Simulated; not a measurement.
# O2Eu2Cl2, PBE: a self-consistent calculation at fixed positions

Program: an electronic-structure code (development build), plane waves with its own PAW datasets. The cell is strained, with displaced atoms. It was generated, and needn't be a real material.

## Input

Lengths are in Å, energies in eV and positions fractional. Keys for the starting density, mixing and convergence are left out.

```yaml
crystal:
  lattice:
    - [3.973414, -0.064427, -0.04893]
    - [-0.064427, 3.962253, 0.033482]
    - [-0.082628, 0.05654, 6.810879]
  atoms:
    - { symbol: O, position: [0.045823, 0.073065, 0.027316] }
    - { symbol: O, position: [0.524283, 0.480132, 0.996082] }
    - { symbol: Eu, position: [0.978096, 0.570199, 0.165674] }
    - { symbol: Eu, position: [0.566902, 0.944209, 0.828189] }
    - { symbol: Cl, position: [0.95591, 0.546055, 0.615138] }
    - { symbol: Cl, position: [0.496477, 0.9514, 0.365057] }
kpoints:
  mp_grid: { grid: [5, 5, 3], shift: [0.0, 0.5, 0.5] }
magnetization:
  spin_polarized: false
scf:
  occupations: { method: fermi_dirac }
  lower_state_search: "off"
hamiltonian:
  pseudopotentials: { kind: paw }
  xc: pbe
basis:
  ecutwfc: 420
```

## Result

- Free energy: -20824.3535 eV per cell, -3470.7256 eV per atom (its zero depends on the PAW datasets)
- Energy extrapolated to zero smearing: -20823.6037 eV per cell
- Valence electrons: 60
- k-points at the start of the run: 38
- Spin: not polarised

Electrons near each atom are the smooth valence density's integral over a sphere (radii in Å: O 0.95, Eu 1.40, Cl 1.28). The spheres may overlap, only waves up to 11 Å⁻¹ are summed, and the values aren't ionic charges.

| Atom | Electrons |
|---|---|
| O 1 | 5.68 |
| O 2 | 5.71 |
| Eu 3 | 14.92 |
| Eu 4 | 14.81 |
| Cl 5 | 6.26 |
| Cl 6 | 6.26 |

Long-wave Fourier components of the smooth valence density, as the integral over the cell of the density times exp(-iG·r), in electrons:

| h k l | d, Å | Re | Im |
|---|---|---|---|
| 0 0 1 | 6.809 | 17.1 | -1.14 |
| 1 0 0 | 3.971 | 0.57 | 7.00 |
| 0 1 0 | 3.960 | -0.09 | 8.98 |
| 1 0 -1 | 3.467 | 4.04 | 14.4 |
| 0 1 1 | 3.448 | 0.20 | 10.2 |
| 0 0 2 | 3.404 | -1.61 | -1.82 |
| 0 1 -1 | 3.400 | -0.83 | -11.0 |
| 1 0 1 | 3.395 | -3.36 | -11.4 |
| 1 -1 0 | 2.850 | -11.6 | 0.10 |
| 1 1 0 | 2.760 | -16.0 | -0.73 |
| 1 -1 -1 | 2.657 | 12.7 | 0.01 |
| 1 0 -2 | 2.616 | 1.95 | 17.9 |
| 1 -1 1 | 2.603 | -2.32 | 1.23 |
| 0 1 2 | 2.603 | -1.80 | 11.5 |

This state isn't known to be the ground state. Spin polarisation was switched off, and a magnetic state may lie much lower.
